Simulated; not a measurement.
# Y4P4, a composed functional: a self-consistent calculation at fixed positions

Program: an electronic-structure code (development build), plane waves with its own PAW datasets. The cell is a known structure type with other elements put in, then strained and with its atoms displaced. It was generated, and needn't be a real material.

## Input

Lengths are in Å, energies in eV and positions fractional. Keys for the starting density, mixing and convergence are left out.

```yaml
crystal:
  lattice:
    - [6.81836, 0.017781, -0.019157]
    - [0.016346, 6.169339, -0.071039]
    - [-0.009974, -0.040235, 3.510102]
  atoms:
    - { symbol: "Y", position: [0.180157, 0.000835, 0.25975] }
    - { symbol: "Y", position: [0.823535, 0.001811, 0.755021] }
    - { symbol: "Y", position: [0.682334, 0.502732, 0.738308] }
    - { symbol: "Y", position: [0.331912, 0.493733, 0.252611] }
    - { symbol: P, position: [0.622415, 0.199248, 0.256016] }
    - { symbol: P, position: [0.376774, 0.803576, 0.746952] }
    - { symbol: P, position: [0.123167, 0.30114, 0.75301] }
    - { symbol: P, position: [0.885753, 0.700251, 0.243971] }
kpoints:
  mp_grid: { grid: [2, 2, 4], shift: [0, 0, 0] }
magnetization:
  spin_polarized: false
scf:
  occupations: { method: fermi_dirac }
hamiltonian:
  pseudopotentials: { kind: paw }
  xc:
    exchange: pbe
    correlation: pbe
    exx: [{ coeff: 0.165, omega: 0.793 }, { coeff: 0.059 }]
basis:
  ecutwfc: 420
```

## Result

The hybrid ran on the mesh above. Its free energy and density were then corrected to a 3×3×5 mesh, by adding the change that a PBE run showed between the two meshes.

- Free energy: -18428.4314 eV per cell, -2303.5539 eV per atom (its zero depends on the PAW datasets)
- Valence electrons: 64
- k-points at the start of the run: 12
- Spin: not polarised

Electrons near each atom are the smooth valence density's integral over a sphere (radii in Å: Y 1.40, P 1.39). The spheres may overlap, only waves up to 11 Å⁻¹ are summed, and the values aren't ionic charges.

| Atom | Electrons |
|---|---|
| Y 1 | 9.38 |
| Y 2 | 9.35 |
| Y 3 | 9.34 |
| Y 4 | 9.35 |
| P 5 | 4.94 |
| P 6 | 4.90 |
| P 7 | 4.91 |
| P 8 | 4.90 |

Long-wave Fourier components of the smooth valence density, as its integral over the cell times exp(-iG·r), in electrons:

| h k l | d, Å | Re | Im |
|---|---|---|---|
| 1 0 0 | 6.818 | -0.16 | 0.08 |
| 0 1 0 | 6.168 | 0.10 | -0.35 |
| 1 1 0 | 4.586 | 10.2 | -0.18 |
| 1 -1 0 | 4.562 | 10.7 | -0.57 |
| 0 0 1 | 3.509 | -0.78 | -0.02 |
| 2 0 0 | 3.409 | -14.5 | 0.80 |
| 1 0 -1 | 3.127 | 14.4 | -0.34 |
| 1 0 1 | 3.113 | -13.8 | 0.68 |
| 0 2 0 | 3.084 | 15.1 | 0.16 |
| 0 1 -1 | 3.081 | 0.53 | 0.04 |
| 0 1 1 | 3.021 | 0.01 | 0.11 |
| 2 1 0 | 2.990 | -7.44 | -0.07 |
| 2 -1 0 | 2.977 | 6.53 | -0.64 |
| 1 2 0 | 2.815 | 2.98 | -0.07 |

This state isn't known to be the ground state.
